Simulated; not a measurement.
# Re4B4, a composed functional: a self-consistent calculation at fixed positions

Program: an electronic-structure code (development build), plane waves with its own PAW datasets. The cell is a known structure type with other elements put in, then strained and with its atoms displaced. It was generated, and needn't be a real material.

## Input

Lengths are in Å, energies in eV and positions fractional. Keys for the starting density, mixing and convergence are left out.

```yaml
crystal:
  lattice:
    - [4.121203, 0.040801, 0.049071]
    - [0.040801, 4.201024, -0.001839]
    - [0.049071, -0.001839, 4.221196]
  atoms:
    - { symbol: Re, position: [0.136209, 0.142072, 0.136886] }
    - { symbol: Re, position: [0.361515, 0.857893, 0.643811] }
    - { symbol: Re, position: [0.65026, 0.347855, 0.862083] }
    - { symbol: Re, position: [0.860004, 0.651018, 0.371631] }
    - { symbol: B, position: [0.841223, 0.851807, 0.833737] }
    - { symbol: B, position: [0.650922, 0.157566, 0.341014] }
    - { symbol: B, position: [0.336663, 0.672835, 0.160609] }
    - { symbol: B, position: [0.152616, 0.347039, 0.667098] }
kpoints:
  mp_grid: { grid: [5, 4, 4], shift: [0.5, 0.0, 0.0] }
magnetization:
  spin_polarized: false
scf:
  occupations: { method: fermi_dirac, width: 0.1039 }
  lower_state_search: "off"
hamiltonian:
  pseudopotentials: { kind: paw }
  xc:
    exchange: { pbe: { weight: 1.0, kappa: 0.846, mu: 0.1231 } }
    correlation: pbesol
basis:
  ecutwfc: 420
```

## Result

- Free energy: -43556.3699 eV per cell, -5444.5462 eV per atom (its zero depends on the PAW datasets)
- Energy extrapolated to zero smearing: -43556.3016 eV per cell
- Valence electrons: 72
- k-points at the start of the run: 42
- Spin: not polarised

Electrons near each atom are the smooth valence density's integral over a sphere (radii in Å: Re 1.40, B 1.15). The spheres may overlap, only waves up to 11 Å⁻¹ are summed, and the values aren't ionic charges.

| Atom | Electrons |
|---|---|
| Re 1 | 14.86 |
| Re 2 | 14.86 |
| Re 3 | 14.80 |
| Re 4 | 14.83 |
| B 5 | 3.51 |
| B 6 | 3.46 |
| B 7 | 3.44 |
| B 8 | 3.46 |

Long-wave Fourier components of the smooth valence density, as its integral over the cell times exp(-iG·r), in electrons:

| h k l | d, Å | Re | Im |
|---|---|---|---|
| 0 0 1 | 4.220 | -0.13 | 0.84 |
| 0 1 0 | 4.200 | 1.27 | 0.02 |
| 1 0 0 | 4.120 | 0.71 | 0.62 |
| 1 0 1 | 2.983 | -0.28 | -13.4 |
| 0 1 -1 | 2.979 | 0.34 | -14.6 |
| 0 1 1 | 2.975 | 0.64 | -14.8 |
| 1 1 0 | 2.970 | 0.15 | -12.9 |
| 1 0 -1 | 2.914 | 0.44 | 12.4 |
| 1 -1 0 | 2.913 | -0.82 | -12.4 |
| 1 1 1 | 2.448 | 8.11 | 8.49 |
| 1 -1 1 | 2.417 | 6.15 | -9.64 |
| 1 1 -1 | 2.411 | 7.22 | -9.42 |
| 1 -1 -1 | 2.378 | 5.93 | 10.3 |
| 0 0 2 | 2.110 | -4.05 | 0.13 |

This state isn't known to be the ground state.
